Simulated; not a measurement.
# Zr3O8, a composed functional: a self-consistent calculation at fixed positions

Program: an electronic-structure code (development build), plane waves with its own PAW datasets. The cell is a crystal's, with a point defect. It was generated, and needn't be a real material.

## Input

Lengths are in Å, energies in eV and positions fractional. Keys for the starting density, mixing and convergence are left out.

```yaml
crystal:
  lattice:
    - [-2.626759, -0.066912, 2.500627]
    - [2.574022, -5.304493, 2.581715]
    - [2.560066, 5.156712, 2.30011]
  atoms:
    - { symbol: Zr, position: [0.983177, 0.981219, 0.00344] }
    - { symbol: Zr, position: [0.980368, 0.507194, 0.508208] }
    - { symbol: Zr, position: [0.509565, 0.4713, 0.977191] }
    - { symbol: O, position: [0.987263, 0.163825, 0.385104] }
    - { symbol: O, position: [0.024364, 0.62923, 0.910465] }
    - { symbol: O, position: [0.518688, 0.106369, 0.873747] }
    - { symbol: O, position: [0.523607, 0.621063, 0.393096] }
    - { symbol: O, position: [0.996619, 0.393002, 0.135229] }
    - { symbol: O, position: [0.013039, 0.870586, 0.631425] }
    - { symbol: O, position: [0.551617, 0.397029, 0.622758] }
    - { symbol: O, position: [0.495597, 0.852286, 0.128003] }
kpoints:
  mp_grid: { grid: [5, 3, 3], shift: [0.0, 0.5, 0.0] }
magnetization:
  spin_polarized: false
scf:
  occupations: { method: methfessel_paxton, width: 0.0539 }
  lower_state_search: "off"
hamiltonian:
  pseudopotentials: { kind: paw }
  xc: { exchange: b88, correlation: lda }
total_charge: 2
basis:
  ecutwfc: 420
```

## Result

- Free energy: -17359.3990 eV per cell, -1578.1272 eV per atom (its zero depends on the PAW datasets)
- Energy extrapolated to zero smearing: -17359.3995 eV per cell
- Valence electrons: 82
- k-points at the start of the run: 23
- Spin: not polarised

Electrons near each atom are the smooth valence density's integral over a sphere (radii in Å: Zr 1.40, O 0.95). The spheres may overlap, only waves up to 11 Å⁻¹ are summed, and the values aren't ionic charges.

| Atom | Electrons |
|---|---|
| Zr 1 | 9.92 |
| Zr 2 | 10.36 |
| Zr 3 | 9.99 |
| O 4 | 5.39 |
| O 5 | 5.71 |
| O 6 | 5.52 |
| O 7 | 5.50 |
| O 8 | 5.67 |
| O 9 | 5.34 |
| O 10 | 5.63 |
| O 11 | 5.47 |

Long-wave Fourier components of the smooth valence density, as its integral over the cell times exp(-iG·r), in electrons:

| h k l | d, Å | Re | Im |
|---|---|---|---|
| 0 1 0 | 5.974 | -11.6 | 1.19 |
| 0 0 1 | 5.745 | 8.96 | 1.15 |
| 0 1 -1 | 5.224 | 9.99 | 0.76 |
| 1 0 0 | 3.620 | 7.17 | 4.12 |
| 0 1 1 | 3.536 | 7.46 | 1.59 |
| 0 2 -1 | 3.178 | 6.35 | -0.27 |
| 1 0 -1 | 3.153 | -5.04 | 0.05 |
| 1 -1 0 | 3.126 | 2.94 | -2.13 |
| 0 1 -2 | 3.074 | -9.59 | 1.54 |
| 1 1 0 | 3.067 | 6.81 | -0.82 |
| 1 1 -1 | 3.030 | 16.5 | 2.65 |
| 0 2 0 | 2.987 | 16.7 | 3.03 |
| 1 0 1 | 2.980 | -5.16 | -3.04 |
| 1 -1 1 | 2.924 | 16.0 | 0.55 |

This state isn't known to be the ground state.
